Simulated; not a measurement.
# Au8Br8, a composed functional: a self-consistent calculation at fixed positions

Program: an electronic-structure code (development build), plane waves with its own PAW datasets. The cell is a slab in vacuum. It was generated, and needn't be a real material.

## Input

Lengths are in Å, energies in eV and positions fractional. Keys for the starting density, mixing and convergence are left out.

```yaml
crystal:
  lattice:
    - [6.746903, 0.0, 0.0]
    - [-0.33174, 6.732049, 0.0]
    - [0.0, 0.0, 18.381966]
  atoms:
    - { symbol: Au, position: [0.56421, 0.406174, 0.230267] }
    - { symbol: Au, position: [0.093303, 0.910028, 0.500894] }
    - { symbol: Au, position: [0.549491, 0.940624, 0.236146] }
    - { symbol: Au, position: [0.062022, 0.464578, 0.496019] }
    - { symbol: Au, position: [0.317864, 0.710886, 0.098399] }
    - { symbol: Au, position: [0.789953, 0.187982, 0.380513] }
    - { symbol: Au, position: [0.794315, 0.689597, 0.101542] }
    - { symbol: Au, position: [0.293, 0.199107, 0.363384] }
    - { symbol: Br, position: [0.398577, 0.984169, 0.0268] }
    - { symbol: Br, position: [0.855936, 0.493689, 0.291073] }
    - { symbol: Br, position: [0.850507, 0.009596, 0.154306] }
    - { symbol: Br, position: [0.354106, 0.485863, 0.448824] }
    - { symbol: Br, position: [0.266594, 0.400819, 0.173301] }
    - { symbol: Br, position: [0.786848, 0.824558, 0.432599] }
    - { symbol: Br, position: [0.785487, 0.412051, 0.040936] }
    - { symbol: Br, position: [0.28823, 0.850476, 0.304552] }
kpoints:
  mp_grid: { grid: [3, 3, 1], shift: [0.0, 0.5, 0.0] }
magnetization:
  spin_polarized: false
scf:
  occupations: { method: cold, width: 0.0698 }
  lower_state_search: "off"
hamiltonian:
  pseudopotentials: { kind: paw }
  xc:
    exchange: { pbe: { weight: 1.0, kappa: 0.587, mu: 0.1334 } }
    correlation: pbe
basis:
  ecutwfc: 420
```

## Result

- Free energy: -125897.2382 eV per cell, -7868.5774 eV per atom (its zero depends on the PAW datasets)
- Energy extrapolated to zero smearing: -125897.2403 eV per cell
- Valence electrons: 208
- k-points at the start of the run: 5
- Spin: not polarised

Electrons near each atom are the smooth valence density's integral over a sphere (radii in Å: Au 1.40, Br 1.40). The spheres may overlap, only waves up to 11 Å⁻¹ are summed, and the values aren't ionic charges.

| Atom | Electrons |
|---|---|
| Au 1 | 18.01 |
| Au 2 | 17.63 |
| Au 3 | 17.90 |
| Au 4 | 17.89 |
| Au 5 | 17.82 |
| Au 6 | 17.59 |
| Au 7 | 18.03 |
| Au 8 | 17.66 |
| Br 9 | 6.14 |
| Br 10 | 6.15 |
| Br 11 | 6.13 |
| Br 12 | 6.41 |
| Br 13 | 6.27 |
| Br 14 | 6.03 |
| Br 15 | 6.30 |
| Br 16 | 6.27 |

Long-wave Fourier components of the smooth valence density, as its integral over the cell times exp(-iG·r), in electrons:

| h k l | d, Å | Re | Im |
|---|---|---|---|
| 0 0 1 | 18.382 | -25.2 | -119 |
| 0 0 2 | 9.191 | 15.1 | -5.85 |
| 1 0 0 | 6.739 | -5.29 | -1.96 |
| 0 1 0 | 6.732 | -2.64 | 5.48 |
| 1 0 1 | 6.327 | -24.3 | 47.6 |
| 1 0 -1 | 6.327 | -45.8 | -11.4 |
| 0 1 1 | 6.322 | -14.5 | 31.3 |
| 0 1 -1 | 6.322 | -4.22 | 32.9 |
| 0 0 3 | 6.127 | -27.5 | -33.4 |
| 1 0 2 | 5.434 | 54.9 | -12.7 |
| 1 0 -2 | 5.434 | 46.1 | -26.7 |
| 0 1 2 | 5.431 | 42.5 | 35.7 |
| 0 1 -2 | 5.431 | -54.4 | 0.86 |
| 1 -1 0 | 4.884 | -10.8 | -6.79 |

This state isn't known to be the ground state.
